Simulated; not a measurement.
# Rh2Hf2, r2SCAN with spin-orbit coupling: a self-consistent calculation at fixed positions

Program: an electronic-structure code (development build), plane waves with its own PAW datasets. The cell is strained, with displaced atoms. It was generated, and needn't be a real material.

## Input

Lengths are in Å, energies in eV and positions fractional. Keys for the starting density, mixing and convergence are left out.

```yaml
crystal:
  lattice:
    - [6.509032, 0.013755, -0.001966]
    - [0.006878, 3.249648, 0.014044]
    - [-0.000983, 0.014044, 3.252232]
  atoms:
    - { symbol: Rh, position: [0.250655, 0.458055, 0.498295], spin: 1, spin_axis: [1.0, 0.00211, -0.0003] }
    - { symbol: Rh, position: [0.737803, 0.525895, 0.465793], spin: 1, spin_axis: [1.0, 0.00211, -0.0003] }
    - { symbol: Hf, position: [0.989076, 0.948296, 0.032102] }
    - { symbol: Hf, position: [0.533411, 0.985395, 0.972503] }
kpoints:
  mp_grid: { grid: [3, 6, 6], shift: [0.5, 0.5, 0.0] }
magnetization:
  noncollinear: true
  spin_orbit: true
scf:
  occupations: { method: fermi_dirac }
hamiltonian:
  pseudopotentials: { kind: paw_fr }
  xc: r2scan
basis:
  ecutwfc: 500
```

## Result

- Free energy: -44234.7604 eV per cell, -11058.6901 eV per atom (its zero depends on the PAW datasets)
- Energy extrapolated to zero smearing: -44234.6975 eV per cell
- Valence electrons: 86
- k-points at the start of the run: 108
- Spin: spinor wavefunctions, with every site's spin moment under 0.01 μB

Electrons near each atom are the smooth valence density's integral over a sphere (radii in Å: Rh 1.40, Hf 1.40). The spheres may overlap, only waves up to 11 Å⁻¹ are summed, and the values aren't ionic charges.

| Atom | Electrons |
|---|---|
| Rh 1 | 16.29 |
| Rh 2 | 16.69 |
| Hf 3 | 24.06 |
| Hf 4 | 24.16 |

Long-wave Fourier components of the smooth valence density, as the integral over the cell of the density times exp(-iG·r), in electrons:

| h k l | d, Å | Re | Im |
|---|---|---|---|
| 1 0 0 | 6.509 | -0.78 | 6.45 |
| 2 0 0 | 3.255 | 12.0 | -6.65 |
| 0 0 1 | 3.252 | 13.2 | -3.12 |
| 0 1 0 | 3.249 | 13.1 | 6.42 |
| 1 1 0 | 2.912 | -4.84 | 8.24 |
| 1 0 -1 | 2.910 | -0.72 | 11.0 |
| 1 0 1 | 2.909 | 2.81 | -1.20 |
| 1 -1 0 | 2.902 | 5.48 | 0.69 |
| 0 1 1 | 2.309 | 43.6 | 8.05 |
| 2 1 0 | 2.304 | 41.9 | 3.69 |
| 2 0 -1 | 2.301 | 41.1 | -3.84 |
| 2 0 1 | 2.300 | 43.3 | -1.39 |
| 2 -1 0 | 2.295 | 41.4 | -9.11 |
| 0 1 -1 | 2.289 | 41.3 | 4.92 |

This state isn't known to be the ground state.
